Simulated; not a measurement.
# C2Hf2, r2SCAN: a self-consistent calculation at fixed positions

Program: an electronic-structure code (development build), plane waves with its own PAW datasets. The cell is strained, with displaced atoms. It was generated, and needn't be a real material.

## Input

Lengths are in Å, energies in eV and positions fractional. Keys for the starting density, mixing and convergence are left out.

```yaml
crystal:
  lattice:
    - [-2.369807, 0.089776, 2.328657]
    - [2.486518, 0.070927, 2.445367]
    - [-0.018849, 4.573429, 0.160703]
  atoms:
    - { symbol: C, position: [0.988178, 0.015351, 0.980734] }
    - { symbol: C, position: [0.509436, 0.486102, 0.507056] }
    - { symbol: Hf, position: [0.017158, 0.009925, 0.494368] }
    - { symbol: Hf, position: [0.51436, 0.505095, 0.995625] }
kpoints:
  mp_grid: { grid: [5, 5, 4], shift: [0.0, 0.5, 0.0] }
magnetization:
  spin_polarized: false
scf:
  occupations: { method: fermi_dirac }
  lower_state_search: "off"
hamiltonian:
  pseudopotentials: { kind: paw }
  xc: r2scan
basis:
  ecutwfc: 500
```

## Result

- Free energy: -31973.2869 eV per cell, -7993.3217 eV per atom (its zero depends on the PAW datasets)
- Energy extrapolated to zero smearing: -31973.2768 eV per cell
- Valence electrons: 60
- k-points at the start of the run: 51
- Spin: not polarised

Electrons near each atom are the smooth valence density's integral over a sphere (radii in Å: C 1.06, Hf 1.40). The spheres may overlap, only waves up to 11 Å⁻¹ are summed, and the values aren't ionic charges.

| Atom | Electrons |
|---|---|
| C 1 | 3.86 |
| C 2 | 3.86 |
| Hf 3 | 24.13 |
| Hf 4 | 24.13 |

Long-wave Fourier components of the smooth valence density, as its integral over the cell times exp(-iG·r), in electrons:

| h k l | d, Å | Re | Im |
|---|---|---|---|
| 0 0 1 | 4.565 | -0.02 | 0.39 |
| 0 1 0 | 3.485 | -0.03 | -1.12 |
| 1 0 0 | 3.318 | -0.03 | 0.05 |
| 0 1 1 | 2.829 | -28.8 | 0.69 |
| 1 0 1 | 2.757 | -28.3 | 2.43 |
| 0 1 -1 | 2.714 | -28.0 | 2.36 |
| 1 0 -1 | 2.616 | -27.1 | 3.98 |
| 1 -1 0 | 2.426 | 33.2 | -1.48 |
| 1 1 0 | 2.381 | 32.3 | -4.20 |
| 0 0 2 | 2.283 | 31.1 | 2.00 |
| 1 1 1 | 2.173 | 0.06 | 0.70 |
| 1 -1 1 | 2.152 | -0.04 | 0.44 |
| 1 -1 -1 | 2.133 | 0.00 | 0.16 |
| 1 1 -1 | 2.054 | 0.12 | 0.39 |

This state isn't known to be the ground state.
